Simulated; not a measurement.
# SmRu2Si2, PBE +U: a self-consistent calculation at fixed positions

Program: an electronic-structure code (development build), plane waves with its own PAW datasets. The cell is a known structure type with other elements put in, at an estimated volume. It was generated, and needn't be a real material.

## Input

Lengths are in Å, energies in eV and positions fractional. Keys for the starting density, mixing and convergence are left out.

```yaml
crystal:
  lattice:
    - [0.0, 4.20428, 0.0]
    - [4.20428, 0.0, 0.0]
    - [2.10214, 2.10214, -4.957237]
  atoms:
    - { symbol: Sm, position: [0.0, 0.0, 0.0], spin: 5.0 }
    - { symbol: Ru, position: [0.75, 0.25, 0.5], spin: -2.0 }
    - { symbol: Ru, position: [0.25, 0.75, 0.5], spin: -2.0 }
    - { symbol: Si, position: [0.375, 0.375, 0.25] }
    - { symbol: Si, position: [0.625, 0.625, 0.75] }
kpoints:
  mp_grid: { grid: [5, 5, 4], shift: [0.0, 0.0, 0.5] }
magnetization:
  spin_polarized: true
scf:
  occupations: { method: gaussian, width: 0.0133 }
hamiltonian:
  pseudopotentials: { kind: paw }
  xc: pbe
  hubbard:
    sites: [{ species: Sm, l: f, u_eff: 6.4 }]
    projectors: all-electron-ortho-atomic
basis:
  ecutwfc: 420
```

## Result

- Free energy: -21276.2812 eV per cell, -4255.2562 eV per atom (its zero depends on the PAW datasets)
- Energy extrapolated to zero smearing: -21276.2811 eV per cell
- Valence electrons: 56
- k-points at the start of the run: 50 (the crystal's symmetry wasn't imposed)
- Spin: collinear
- Total spin moment of the cell: about 6.1 μB

Electrons near each atom are the smooth valence density's integral over a sphere (radii in Å: Sm 1.40, Ru 1.40, Si 1.40). The spheres may overlap, only waves up to 11 Å⁻¹ are summed, and the values aren't ionic charges. The spin moments are the program's own, from other spheres that don't overlap.

| Atom | Electrons | Spin moment, μB |
|---|---|---|
| Sm 1 | 13.87 | 5.85 |
| Ru 2 | 15.31 | -0.02 |
| Ru 3 | 15.31 | -0.02 |
| Si 4 | 3.79 | 0.00 |
| Si 5 | 3.79 | 0.00 |

Eigenvalues of the Hubbard occupation matrices (spin up; spin down):

- Sm 1 4f: 0.00 0.96 0.97 0.98 0.99 0.99 0.99; 0.00 0.00 0.00 0.00 0.00 0.00 0.00

Long-wave Fourier components of the smooth valence density, as its integral over the cell times exp(-iG·r), in electrons:

| h k l | d, Å | Re | Im |
|---|---|---|---|
| 0 0 1 | 4.957 | -14.0 | 0.00 |
| 0 1 0 | 3.871 | 8.19 | 0.00 |
| 0 1 1 | 3.871 | 8.19 | 0.00 |
| 1 0 0 | 3.871 | 8.19 | 0.00 |
| 1 0 1 | 3.871 | 8.19 | 0.00 |
| 1 1 1 | 2.973 | -8.30 | 0.00 |
| 1 -1 0 | 2.973 | -8.30 | 0.00 |
| 0 1 2 | 2.598 | 8.56 | 0.00 |
| 0 1 -1 | 2.598 | 8.56 | 0.00 |
| 1 0 2 | 2.598 | 8.57 | 0.00 |
| 1 0 -1 | 2.598 | 8.56 | 0.00 |
| 1 1 0 | 2.550 | 23.7 | 0.00 |
| 1 1 2 | 2.550 | 23.7 | 0.00 |
| 1 -1 1 | 2.550 | 23.7 | 0.00 |

This state isn't known to be the ground state. An open f shell has many self-consistent states, and a run often ends in a higher one.
